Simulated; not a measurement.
# Bi4O4Br4, PBE: a self-consistent calculation at fixed positions

Program: an electronic-structure code (development build), plane waves with its own PAW datasets. The cell is strained, with displaced atoms. It was generated, and needn't be a real material.

## Input

Lengths are in Å, energies in eV and positions fractional. Keys for the starting density, mixing and convergence are left out.

```yaml
crystal:
  lattice:
    - [7.857394, -0.000159, 0.006519]
    - [-8.0e-05, 3.933923, 0.003203]
    - [3.93542, 0.006526, 8.121246]
  atoms:
    - { symbol: Bi, position: [0.396089, 0.564281, 0.183747] }
    - { symbol: Bi, position: [0.886297, 0.484632, 0.205603] }
    - { symbol: Bi, position: [0.320391, 0.929262, 0.835075] }
    - { symbol: Bi, position: [0.861703, 0.973237, 0.840152] }
    - { symbol: O, position: [0.005555, 0.989814, 0.99148] }
    - { symbol: O, position: [0.520396, 0.010323, 0.984979] }
    - { symbol: O, position: [0.251408, 0.460947, 0.9953] }
    - { symbol: O, position: [0.747924, 0.459364, 0.000533] }
    - { symbol: Br, position: [0.162918, 0.569554, 0.639969] }
    - { symbol: Br, position: [0.649421, 0.603325, 0.650888] }
    - { symbol: Br, position: [0.065608, 0.040466, 0.380628] }
    - { symbol: Br, position: [0.6114, 0.976692, 0.312375] }
kpoints:
  mp_grid: { grid: [3, 5, 3], shift: [0.5, 0.0, 0.0] }
magnetization:
  spin_polarized: false
scf:
  occupations: { method: fermi_dirac }
  lower_state_search: "off"
hamiltonian:
  pseudopotentials: { kind: paw }
  xc: pbe
basis:
  ecutwfc: 420
```

## Result

- Free energy: -62988.8106 eV per cell, -5249.0676 eV per atom (its zero depends on the PAW datasets)
- Energy extrapolated to zero smearing: -62988.8106 eV per cell
- Valence electrons: 112
- k-points at the start of the run: 23
- Spin: not polarised

Electrons near each atom are the smooth valence density's integral over a sphere (radii in Å: Bi 1.40, O 0.95, Br 1.40). The spheres may overlap, only waves up to 11 Å⁻¹ are summed, and the values aren't ionic charges.

| Atom | Electrons |
|---|---|
| Bi 1 | 12.51 |
| Bi 2 | 12.51 |
| Bi 3 | 12.67 |
| Bi 4 | 12.71 |
| O 5 | 5.64 |
| O 6 | 5.52 |
| O 7 | 5.55 |
| O 8 | 5.55 |
| Br 9 | 6.15 |
| Br 10 | 6.13 |
| Br 11 | 6.06 |
| Br 12 | 6.17 |

Long-wave Fourier components of the smooth valence density, as its integral over the cell times exp(-iG·r), in electrons:

| h k l | d, Å | Re | Im |
|---|---|---|---|
| 0 0 1 | 8.118 | 31.8 | -1.25 |
| 1 0 1 | 7.077 | 2.61 | 1.76 |
| 1 0 0 | 7.068 | 2.68 | 0.55 |
| 1 0 2 | 4.460 | 1.05 | 3.27 |
| 1 0 -1 | 4.454 | -5.41 | -1.79 |
| 0 0 2 | 4.059 | -8.71 | 5.85 |
| 0 1 0 | 3.934 | 1.12 | 10.1 |
| 2 0 1 | 3.929 | 0.49 | 7.52 |
| 0 1 1 | 3.542 | -2.15 | 20.5 |
| 2 0 2 | 3.539 | -3.24 | -20.2 |
| 0 1 -1 | 3.538 | 8.63 | -21.1 |
| 2 0 0 | 3.534 | -3.45 | 18.8 |
| 1 1 1 | 3.439 | 1.00 | 2.68 |
| 1 -1 0 | 3.438 | -1.25 | 5.58 |

This state isn't known to be the ground state.
